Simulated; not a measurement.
# Ir4Lu4Si4, PBE: a self-consistent calculation at fixed positions

Program: an electronic-structure code (development build), plane waves with its own PAW datasets. The cell is a known structure type with other elements put in, then strained and with its atoms displaced. It was generated, and needn't be a real material.

## Input

Lengths are in Å, energies in eV and positions fractional. Keys for the starting density, mixing and convergence are left out.

```yaml
crystal:
  lattice:
    - [6.594635, -0.001573, -0.007326]
    - [-0.00099, 4.1448, 0.003719]
    - [-0.008272, 0.006678, 7.463813]
  atoms:
    - { symbol: Ir, position: [0.349124, 0.247308, 0.460611] }
    - { symbol: Ir, position: [0.197017, 0.706881, 0.969216] }
    - { symbol: Ir, position: [0.819204, 0.242952, 0.103627] }
    - { symbol: Ir, position: [0.669424, 0.729361, 0.569642] }
    - { symbol: Lu, position: [0.989842, 0.219718, 0.672491] }
    - { symbol: Lu, position: [0.528126, 0.763397, 0.201109] }
    - { symbol: Lu, position: [0.498441, 0.190886, 0.782815] }
    - { symbol: Lu, position: [0.014757, 0.741063, 0.329106] }
    - { symbol: Si, position: [0.213728, 0.315377, 0.116837] }
    - { symbol: Si, position: [0.245219, 0.723763, 0.600071] }
    - { symbol: Si, position: [0.741825, 0.286939, 0.393336] }
    - { symbol: Si, position: [0.847754, 0.729767, 0.877236] }
kpoints:
  mp_grid: { grid: [3, 4, 3], shift: [0.0, 0.0, 0.5] }
magnetization:
  spin_polarized: false
scf:
  occupations: { method: fermi_dirac }
  lower_state_search: "off"
hamiltonian:
  pseudopotentials: { kind: paw }
  xc: pbe
basis:
  ecutwfc: 420
```

## Result

- Free energy: -109222.1854 eV per cell, -9101.8488 eV per atom (its zero depends on the PAW datasets)
- Energy extrapolated to zero smearing: -109222.0886 eV per cell
- Valence electrons: 184
- k-points at the start of the run: 19
- Spin: not polarised

Electrons near each atom are the smooth valence density's integral over a sphere (radii in Å: Ir 1.40, Lu 1.40, Si 1.40). The spheres may overlap, only waves up to 11 Å⁻¹ are summed, and the values aren't ionic charges.

| Atom | Electrons |
|---|---|
| Ir 1 | 16.24 |
| Ir 2 | 16.44 |
| Ir 3 | 16.18 |
| Ir 4 | 16.20 |
| Lu 5 | 23.20 |
| Lu 6 | 23.07 |
| Lu 7 | 23.07 |
| Lu 8 | 23.21 |
| Si 9 | 4.47 |
| Si 10 | 3.88 |
| Si 11 | 4.21 |
| Si 12 | 3.60 |

Long-wave Fourier components of the smooth valence density, as its integral over the cell times exp(-iG·r), in electrons:

| h k l | d, Å | Re | Im |
|---|---|---|---|
| 0 0 1 | 7.464 | -12.2 | -2.99 |
| 1 0 0 | 6.595 | -2.17 | 3.01 |
| 1 0 -1 | 4.947 | -9.42 | 1.65 |
| 1 0 1 | 4.936 | -3.28 | -5.28 |
| 0 1 0 | 4.145 | 5.36 | 1.31 |
| 0 0 2 | 3.732 | -21.1 | -13.8 |
| 0 1 1 | 3.626 | 46.3 | 12.6 |
| 0 1 -1 | 3.621 | -48.2 | -3.73 |
| 1 -1 0 | 3.510 | -7.79 | 2.81 |
| 1 1 0 | 3.509 | -4.80 | 2.90 |
| 2 0 0 | 3.297 | 41.5 | -3.81 |
| 1 0 -2 | 3.251 | -17.0 | -12.5 |
| 1 0 2 | 3.245 | 30.6 | -9.53 |
| 1 -1 -1 | 3.180 | -34.9 | 5.73 |

This state isn't known to be the ground state.
